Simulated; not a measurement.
# Sn4Ni2, r2SCAN: a self-consistent calculation at fixed positions

Program: an electronic-structure code (development build), plane waves with its own PAW datasets. The cell is a known structure type with other elements put in, then strained and with its atoms displaced. It was generated, and needn't be a real material.

## Input

Lengths are in Å, energies in eV and positions fractional. Keys for the starting density, mixing and convergence are left out.

```yaml
crystal:
  lattice:
    - [-2.925142, 3.020974, 2.558672]
    - [3.157589, -3.011427, 2.808823]
    - [2.98541, 3.071695, -2.547958]
  atoms:
    - { symbol: Sn, position: [0.66435, 0.148565, 0.829681] }
    - { symbol: Sn, position: [0.155289, 0.330876, 0.493196] }
    - { symbol: Sn, position: [0.314812, 0.809194, 0.189922] }
    - { symbol: Sn, position: [0.824253, 0.673448, 0.463646] }
    - { symbol: Ni, position: [0.245867, 0.240021, 0.991476] }
    - { symbol: Ni, position: [0.729771, 0.755227, 0.003903] }
kpoints:
  mp_grid: { grid: [5, 4, 4], shift: [0.5, 0.5, 0.5] }
magnetization:
  spin_polarized: false
scf:
  occupations: { method: fermi_dirac }
  lower_state_search: "off"
hamiltonian:
  pseudopotentials: { kind: paw }
  xc: r2scan
basis:
  ecutwfc: 500
```

## Result

- Free energy: -35844.2143 eV per cell, -5974.0357 eV per atom (its zero depends on the PAW datasets)
- Energy extrapolated to zero smearing: -35844.1756 eV per cell
- Valence electrons: 92
- k-points at the start of the run: 40
- Spin: not polarised

Electrons near each atom are the smooth valence density's integral over a sphere (radii in Å: Sn 1.40, Ni 1.38). The spheres may overlap, only waves up to 11 Å⁻¹ are summed, and the values aren't ionic charges.

| Atom | Electrons |
|---|---|
| Sn 1 | 12.49 |
| Sn 2 | 12.45 |
| Sn 3 | 12.48 |
| Sn 4 | 12.49 |
| Ni 5 | 18.00 |
| Ni 6 | 18.06 |

Long-wave Fourier components of the smooth valence density, as its integral over the cell times exp(-iG·r), in electrons:

| h k l | d, Å | Re | Im |
|---|---|---|---|
| 0 0 1 | 4.362 | 19.5 | -2.92 |
| 1 -1 0 | 4.278 | 21.0 | 4.15 |
| 0 1 0 | 4.213 | 1.59 | 1.47 |
| 1 0 0 | 4.026 | -0.52 | -0.06 |
| 0 1 -1 | 4.016 | -3.53 | -3.44 |
| 1 0 -1 | 3.870 | -2.23 | 2.17 |
| 1 -1 -1 | 3.062 | 13.6 | 1.78 |
| 1 -1 1 | 3.046 | 10.4 | 0.97 |
| 1 1 -1 | 2.676 | 2.83 | 0.51 |
| 0 1 1 | 2.534 | 23.6 | 1.98 |
| 1 -2 0 | 2.498 | -16.8 | 0.31 |
| 1 0 1 | 2.486 | -19.5 | -1.22 |
| 1 -2 1 | 2.451 | 22.8 | 1.19 |
| 0 1 -2 | 2.406 | -17.0 | -2.13 |

This state isn't known to be the ground state.
